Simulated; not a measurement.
# Ce2Rh4, PBE: a self-consistent calculation at fixed positions

Program: an electronic-structure code (development build), plane waves with its own PAW datasets. The cell is a known structure type with other elements put in, at an estimated volume. It was generated, and needn't be a real material.

## Input

Lengths are in Å, energies in eV and positions fractional. Keys for the starting density, mixing and convergence are left out.

```yaml
crystal:
  lattice:
    - [0.0, 3.644474, 3.644474]
    - [3.644474, 0.0, 3.644474]
    - [3.644474, 3.644474, 0.0]
  atoms:
    - { symbol: Ce, position: [0.0, 0.0, 0.0] }
    - { symbol: Ce, position: [0.25, 0.25, 0.25] }
    - { symbol: Rh, position: [0.625, 0.625, 0.625] }
    - { symbol: Rh, position: [0.125, 0.625, 0.625] }
    - { symbol: Rh, position: [0.625, 0.625, 0.125] }
    - { symbol: Rh, position: [0.625, 0.125, 0.625] }
kpoints:
  mp_grid: { grid: [4, 4, 4], shift: [0.0, 0.0, 0.0] }
magnetization:
  spin_polarized: false
scf:
  occupations: { method: cold, width: 0.0399 }
  lower_state_search: "off"
hamiltonian:
  pseudopotentials: { kind: paw }
  xc: pbe
basis:
  ecutwfc: 420
```

## Result

- Free energy: -38766.2588 eV per cell, -6461.0431 eV per atom (its zero depends on the PAW datasets)
- Energy extrapolated to zero smearing: -38766.2582 eV per cell
- Valence electrons: 92
- k-points at the start of the run: 8
- Spin: not polarised

Electrons near each atom are the smooth valence density's integral over a sphere (radii in Å: Ce 1.40, Rh 1.40). The spheres may overlap, only waves up to 11 Å⁻¹ are summed, and the values aren't ionic charges.

| Atom | Electrons |
|---|---|
| Ce 1 | 9.64 |
| Ce 2 | 9.64 |
| Rh 3 | 16.68 |
| Rh 4 | 16.68 |
| Rh 5 | 16.68 |
| Rh 6 | 16.68 |

Long-wave Fourier components of the smooth valence density, as its integral over the cell times exp(-iG·r), in electrons:

| h k l | d, Å | Re | Im |
|---|---|---|---|
| 0 1 0 | 4.208 | -11.7 | 11.7 |
| 1 0 0 | 4.208 | -11.7 | 11.7 |
| 0 0 1 | 4.208 | -11.7 | 11.7 |
| 1 1 1 | 4.208 | -11.7 | -11.7 |
| 1 2 1 | 2.577 | 6.58 | 0.00 |
| 1 -1 0 | 2.577 | 6.58 | 0.00 |
| 2 1 1 | 2.577 | 6.58 | 0.00 |
| 0 1 -1 | 2.577 | 6.58 | 0.00 |
| 1 0 -1 | 2.577 | 6.58 | 0.00 |
| 1 1 2 | 2.577 | 6.58 | 0.00 |
| 0 2 1 | 2.198 | 13.0 | 13.0 |
| 1 1 -1 | 2.198 | 13.0 | -13.0 |
| 1 2 0 | 2.198 | 13.0 | 13.0 |
| 1 -1 1 | 2.198 | 13.0 | -13.0 |

This state isn't known to be the ground state.
